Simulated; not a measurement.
# MnS, r2SCAN: a self-consistent calculation at fixed positions

Program: an electronic-structure code (development build), plane waves with its own PAW datasets. The cell is a known structure type with other elements put in, at an estimated volume. It was generated, and needn't be a real material.

## Input

Lengths are in Å, energies in eV and positions fractional. Keys for the starting density, mixing and convergence are left out.

```yaml
crystal:
  lattice:
    - [0.0, 2.89088257, 2.89088257]
    - [2.89088257, 0.0, 2.89088257]
    - [2.89088257, 2.89088257, 0.0]
  atoms:
    - { symbol: Mn, position: [0.0, 0.0, 0.0], spin: 5.0 }
    - { symbol: S, position: [0.25, 0.25, 0.25] }
kpoints:
  mp_grid: { grid: [5, 5, 5], shift: [0.0, 0.0, 0.0] }
magnetization:
  spin_polarized: true
scf:
  occupations: { method: fermi_dirac }
hamiltonian:
  pseudopotentials: { kind: paw }
  xc: r2scan
basis:
  ecutwfc: 500
```

## Result

- Free energy: -4811.8155 eV per cell, -2405.9078 eV per atom (its zero depends on the PAW datasets)
- Energy extrapolated to zero smearing: -4811.8154 eV per cell
- Valence electrons: 21
- k-points at the start of the run: 10
- Spin: collinear
- Total spin moment of the cell: about 5.0 μB

Electrons near each atom are the smooth valence density's integral over a sphere (radii in Å: Mn 1.40, S 1.32). The spheres may overlap, only waves up to 11 Å⁻¹ are summed, and the values aren't ionic charges. The spin moments are the program's own, from other spheres that don't overlap.

| Atom | Electrons | Spin moment, μB |
|---|---|---|
| Mn 1 | 13.87 | 4.40 |
| S 2 | 5.42 | 0.09 |

Long-wave Fourier components of the smooth valence density, as its integral over the cell times exp(-iG·r), in electrons:

| h k l | d, Å | Re | Im |
|---|---|---|---|
| 0 0 1 | 3.338 | 10.9 | -3.18 |
| 0 1 0 | 3.338 | 10.9 | -3.18 |
| 1 0 0 | 3.338 | 10.9 | -3.18 |
| 1 1 1 | 3.338 | 10.9 | 3.18 |
| 0 1 1 | 2.891 | 7.61 | 0.00 |
| 1 0 1 | 2.891 | 7.61 | 0.00 |
| 1 1 0 | 2.891 | 7.61 | 0.00 |
| 1 -1 0 | 2.044 | 8.61 | 0.00 |
| 0 1 -1 | 2.044 | 8.61 | 0.00 |
| 1 0 -1 | 2.044 | 8.61 | 0.00 |
| 1 1 2 | 2.044 | 8.61 | 0.00 |
| 1 2 1 | 2.044 | 8.61 | 0.00 |
| 2 1 1 | 2.044 | 8.61 | 0.00 |
| 1 -1 1 | 1.743 | 6.51 | -0.26 |

This state isn't known to be the ground state.
